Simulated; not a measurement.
# I4S4Cu4Hg4Ag, a composed functional: a self-consistent calculation at fixed positions

Program: an electronic-structure code (development build), plane waves with its own PAW datasets. The cell is a crystal's, with a point defect. It was generated, and needn't be a real material.

## Input

Lengths are in Å, energies in eV and positions fractional. Keys for the starting density, mixing and convergence are left out.

```yaml
crystal:
  lattice:
    - [7.156193, 0.063137, 0.065751]
    - [0.073333, 8.608317, 0.003946]
    - [0.063975, 0.003306, 7.649592]
  atoms:
    - { symbol: I, position: [0.924622, 0.622956, 0.418726] }
    - { symbol: I, position: [0.095416, 0.368622, 0.91791] }
    - { symbol: I, position: [0.574577, 0.141621, 0.898337] }
    - { symbol: I, position: [0.410205, 0.865229, 0.367] }
    - { symbol: S, position: [0.104672, 0.843112, 0.845736] }
    - { symbol: S, position: [0.893136, 0.156588, 0.409198] }
    - { symbol: S, position: [0.392619, 0.347941, 0.358256] }
    - { symbol: S, position: [0.602963, 0.646375, 0.8682] }
    - { symbol: Cu, position: [0.061005, 0.343946, 0.288859] }
    - { symbol: Cu, position: [0.923741, 0.604614, 0.820197] }
    - { symbol: Cu, position: [0.438336, 0.855692, 0.77173] }
    - { symbol: Cu, position: [0.614875, 0.154423, 0.291003] }
    - { symbol: Hg, position: [0.991939, 0.935061, 0.171345] }
    - { symbol: Hg, position: [0.944378, 0.076683, 0.662857] }
    - { symbol: Hg, position: [0.472872, 0.45124, 0.682343] }
    - { symbol: Hg, position: [0.553173, 0.552515, 0.219808] }
    - { symbol: Ag, position: [0.176044, 0.631369, 0.126494] }
kpoints:
  mp_grid: { grid: [3, 2, 3], shift: [0.5, 0.5, 0.0] }
magnetization:
  spin_polarized: false
scf:
  occupations: { method: fermi_dirac, width: 0.07 }
  lower_state_search: "off"
hamiltonian:
  pseudopotentials: { kind: paw }
  xc: { exchange: { slater: 0.11, rpw86: 0.89 }, correlation: lyp }
basis:
  ecutwfc: 420
```

## Result

- Free energy: -123250.6648 eV per cell, -7250.0391 eV per atom (its zero depends on the PAW datasets)
- Energy extrapolated to zero smearing: -123250.6210 eV per cell
- Valence electrons: 267
- k-points at the start of the run: 9
- Spin: not polarised

Electrons near each atom are the smooth valence density's integral over a sphere (radii in Å: I 1.40, S 1.32, Cu 1.40, Hg 1.40, Ag 1.40). The spheres may overlap, only waves up to 11 Å⁻¹ are summed, and the values aren't ionic charges.

| Atom | Electrons |
|---|---|
| I 1 | 15.07 |
| I 2 | 15.11 |
| I 3 | 15.04 |
| I 4 | 15.04 |
| S 5 | 5.22 |
| S 6 | 5.77 |
| S 7 | 5.33 |
| S 8 | 5.33 |
| Cu 9 | 18.49 |
| Cu 10 | 18.48 |
| Cu 11 | 18.33 |
| Cu 12 | 18.46 |
| Hg 13 | 18.48 |
| Hg 14 | 18.74 |
| Hg 15 | 18.50 |
| Hg 16 | 18.54 |
| Ag 17 | 17.98 |

Long-wave Fourier components of the smooth valence density, as its integral over the cell times exp(-iG·r), in electrons:

| h k l | d, Å | Re | Im |
|---|---|---|---|
| 0 1 0 | 8.607 | -18.9 | 6.57 |
| 0 0 1 | 7.649 | 9.44 | -16.0 |
| 1 0 0 | 7.155 | 10.1 | -1.94 |
| 0 1 1 | 5.719 | -14.6 | 14.7 |
| 0 1 -1 | 5.716 | -2.94 | 3.65 |
| 1 1 0 | 5.550 | 8.57 | 13.0 |
| 1 -1 0 | 5.456 | -22.3 | 13.0 |
| 1 0 1 | 5.271 | 3.09 | -21.1 |
| 1 0 -1 | 5.180 | 13.7 | -3.09 |
| 1 1 1 | 4.522 | 4.97 | 7.12 |
| 1 -1 1 | 4.469 | -6.47 | 4.69 |
| 1 1 -1 | 4.462 | -20.5 | 25.7 |
| 1 -1 -1 | 4.415 | -16.0 | -8.75 |
| 0 2 0 | 4.304 | 20.9 | -17.2 |

This state isn't known to be the ground state.
